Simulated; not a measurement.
# Fe2Se2, B3LYP5: a self-consistent calculation at fixed positions

Program: an electronic-structure code (development build), plane waves with its own PAW datasets. The cell is a known structure type with other elements put in, at an estimated volume. It was generated, and needn't be a real material.

## Input

Lengths are in Å, energies in eV and positions fractional. Keys for the starting density, mixing and convergence are left out.

```yaml
crystal:
  lattice:
    - [3.596728, 0.0, 0.0]
    - [-1.798364, 3.114861, 0.0]
    - [0.0, 0.0, 5.956098]
  atoms:
    - { symbol: Fe, position: [0.0, 0.0, 0.0] }
    - { symbol: Fe, position: [0.0, 0.0, 0.5] }
    - { symbol: Se, position: [0.33333, 0.66667, 0.25] }
    - { symbol: Se, position: [0.66666, 0.33333, 0.75] }
kpoints:
  mp_grid: { grid: [4, 4, 2], shift: [0, 0, 0] }
magnetization:
  spin_polarized: false
scf:
  occupations: { method: fermi_dirac, width: 0.0433 }
hamiltonian:
  pseudopotentials: { kind: paw }
  xc: b3lyp5
basis:
  ecutwfc: 420
```

## Result

The hybrid ran on the mesh above. Its free energy and density were then corrected to a 6×6×3 mesh, by adding the change that a BLYP run showed between the two meshes.

- Free energy: -19916.6797 eV per cell, -4979.1699 eV per atom (its zero depends on the PAW datasets)
- Valence electrons: 64
- k-points at the start of the run: 8
- Spin: not polarised

Electrons near each atom are the smooth valence density's integral over a sphere (radii in Å: Fe 1.40, Se 1.40). The spheres may overlap, only waves up to 11 Å⁻¹ are summed, and the values aren't ionic charges.

| Atom | Electrons |
|---|---|
| Fe 1 | 15.57 |
| Fe 2 | 15.57 |
| Se 3 | 15.24 |
| Se 4 | 15.24 |

Long-wave Fourier components of the smooth valence density, as its integral over the cell times exp(-iG·r), in electrons:

| h k l | d, Å | Re | Im |
|---|---|---|---|
| 0 1 0 | 3.115 | 12.2 | 0.00 |
| 1 0 0 | 3.115 | 12.2 | 0.00 |
| 1 -1 0 | 3.115 | 12.2 | 0.00 |
| 0 0 2 | 2.978 | 1.11 | 0.00 |
| 0 1 1 | 2.760 | 17.8 | 0.00 |
| 0 1 -1 | 2.760 | -17.8 | 0.00 |
| 1 0 1 | 2.760 | -17.8 | 0.00 |
| 1 0 -1 | 2.760 | 17.8 | 0.00 |
| 1 -1 1 | 2.760 | 17.8 | 0.00 |
| 1 -1 -1 | 2.760 | -17.8 | 0.00 |
| 0 1 2 | 2.152 | 26.4 | 0.00 |
| 0 1 -2 | 2.152 | 26.4 | 0.00 |
| 1 0 2 | 2.152 | 26.4 | 0.00 |
| 1 0 -2 | 2.152 | 26.4 | 0.00 |

This state isn't known to be the ground state.
